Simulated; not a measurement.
# Fe2C2O6, PBE +U: a self-consistent calculation at fixed positions

Program: an electronic-structure code (development build), plane waves with its own PAW datasets. The cell matches entry 9014761 of the Crystallography Open Database, at 0.973 times its volume per atom.

## Input

Lengths are in Å, energies in eV and positions fractional. Keys for the starting density, mixing and convergence are left out.

```yaml
crystal:
  lattice:
    - [2.27234299, 1.31193502, 4.70882771]
    - [-2.27234299, 1.31193502, 4.70882771]
    - [0.0, -2.62387995, 4.70882771]
  atoms:
    - { symbol: Fe, position: [0.0, 0.0, 0.0], spin: 4.0 }
    - { symbol: Fe, position: [0.5, 0.5, 0.5], spin: 4.0 }
    - { symbol: C, position: [0.25, 0.25, 0.25] }
    - { symbol: C, position: [0.75, 0.75, 0.75] }
    - { symbol: O, position: [0.5279, 0.9721, 0.25] }
    - { symbol: O, position: [0.25, 0.5279, 0.9721] }
    - { symbol: O, position: [0.9721, 0.25, 0.5279] }
    - { symbol: O, position: [0.4721, 0.0279, 0.75] }
    - { symbol: O, position: [0.75, 0.4721, 0.0279] }
    - { symbol: O, position: [0.0279, 0.75, 0.4721] }
kpoints:
  mp_grid: { grid: [5, 5, 5], shift: [0.0, 0.0, 0.0] }
magnetization:
  spin_polarized: true
scf:
  occupations: { method: tetrahedron }
  lower_state_search: full
hamiltonian:
  pseudopotentials: { kind: paw }
  xc: pbe
  hubbard:
    projectors: all-electron-ortho-atomic
    sites: [{ species: Fe, l: d, u_eff: 3.95 }]
basis:
  ecutwfc: 420
```

## Result

- Free energy: -12861.6856 eV per cell, -1286.1686 eV per atom (its zero depends on the PAW datasets)
- Valence electrons: 76
- k-points at the start of the run: 63 (the crystal's symmetry wasn't imposed)
- Spin: collinear
- Total spin moment of the cell: about 0.0 μB

Electrons near each atom are the smooth valence density's integral over a sphere (radii in Å: Fe 1.40, C 1.06, O 0.95). The spheres may overlap, only waves up to 11 Å⁻¹ are summed, and the values aren't ionic charges. The spin moments are the program's own, from other spheres that don't overlap.

| Atom | Electrons | Spin moment, μB |
|---|---|---|
| Fe 1 | 15.85 | -3.36 |
| Fe 2 | 15.85 | 3.36 |
| C 3 | 6.28 | 0.00 |
| C 4 | 6.28 | 0.00 |
| O 5 | 6.09 | 0.00 |
| O 6 | 6.09 | 0.00 |
| O 7 | 6.09 | 0.00 |
| O 8 | 6.09 | 0.00 |
| O 9 | 6.09 | 0.00 |
| O 10 | 6.09 | 0.00 |

Long-wave Fourier components of the smooth valence density, as its integral over the cell times exp(-iG·r), in electrons:

| h k l | d, Å | Re | Im |
|---|---|---|---|
| 0 0 1 | 3.791 | -0.03 | 0.00 |
| 0 1 0 | 3.791 | 0.03 | 0.00 |
| 1 0 1 | 3.438 | 13.4 | 0.00 |
| 0 1 1 | 3.438 | 13.3 | 0.00 |
| 1 1 0 | 3.438 | 13.4 | 0.00 |
| 1 1 2 | 2.629 | 29.7 | 0.00 |
| 2 1 1 | 2.629 | 29.7 | 0.00 |
| 1 2 1 | 2.629 | 29.7 | 0.00 |
| 2 2 2 | 2.354 | -5.64 | 0.00 |
| 2 1 2 | 2.295 | -0.19 | 0.00 |
| 2 2 1 | 2.295 | 0.19 | 0.00 |
| 0 1 -1 | 2.272 | 12.4 | 0.00 |
| 1 0 -1 | 2.272 | 12.4 | 0.00 |
| 1 -1 0 | 2.272 | 12.4 | 0.00 |

This state isn't known to be the ground state.
